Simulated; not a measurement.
# Ba2Si2Zn2, PBE: a self-consistent calculation at fixed positions

Program: an electronic-structure code (development build), plane waves with its own PAW datasets. The cell is strained, with displaced atoms. It was generated, and needn't be a real material.

## Input

Lengths are in Å, energies in eV and positions fractional. Keys for the starting density, mixing and convergence are left out.

```yaml
crystal:
  lattice:
    - [2.180185, 3.744351, 0.000357]
    - [-2.143503, 3.723173, -0.002601]
    - [0.006529, -0.00286, 9.371854]
  atoms:
    - { symbol: Ba, position: [0.078266, 0.956099, 0.989477] }
    - { symbol: Ba, position: [0.954779, 0.027113, 0.513266] }
    - { symbol: Si, position: [0.313825, 0.381427, 0.252019] }
    - { symbol: Si, position: [0.610423, 0.686127, 0.729553] }
    - { symbol: Zn, position: [0.32082, 0.319907, 0.723247] }
    - { symbol: Zn, position: [0.634475, 0.715302, 0.250323] }
kpoints:
  mp_grid: { grid: [5, 5, 2], shift: [0.5, 0.5, 0.0] }
magnetization:
  spin_polarized: false
scf:
  occupations: { method: fermi_dirac }
  lower_state_search: "off"
hamiltonian:
  pseudopotentials: { kind: paw }
  xc: pbe
basis:
  ecutwfc: 420
```

## Result

- Free energy: -19810.4954 eV per cell, -3301.7492 eV per atom (its zero depends on the PAW datasets)
- Energy extrapolated to zero smearing: -19810.4706 eV per cell
- Valence electrons: 52
- k-points at the start of the run: 26
- Spin: not polarised

Electrons near each atom are the smooth valence density's integral over a sphere (radii in Å: Ba 1.40, Si 1.40, Zn 1.40). The spheres may overlap, only waves up to 11 Å⁻¹ are summed, and the values aren't ionic charges.

| Atom | Electrons |
|---|---|
| Ba 1 | 7.40 |
| Ba 2 | 7.46 |
| Si 3 | 3.26 |
| Si 4 | 3.37 |
| Zn 5 | 11.44 |
| Zn 6 | 11.35 |

Long-wave Fourier components of the smooth valence density, as the integral over the cell of the density times exp(-iG·r), in electrons:

| h k l | d, Å | Re | Im |
|---|---|---|---|
| 0 0 1 | 9.372 | -2.48 | 1.10 |
| 0 0 2 | 4.686 | -12.6 | -4.15 |
| 1 0 0 | 3.758 | -3.54 | -2.92 |
| 1 1 0 | 3.734 | -3.10 | -0.89 |
| 0 1 0 | 3.726 | 1.27 | 1.64 |
| 1 0 1 | 3.489 | 12.9 | 0.12 |
| 1 0 -1 | 3.487 | -11.9 | -4.20 |
| 1 1 -1 | 3.469 | 12.1 | -2.75 |
| 1 1 1 | 3.468 | -10.2 | -2.04 |
| 0 1 -1 | 3.464 | -13.7 | 3.74 |
| 0 1 1 | 3.460 | 15.0 | 2.42 |
| 0 0 3 | 3.124 | 4.68 | 2.77 |
| 1 0 2 | 2.933 | 14.1 | 1.77 |
| 1 0 -2 | 2.930 | 18.0 | -0.65 |

This state isn't known to be the ground state.
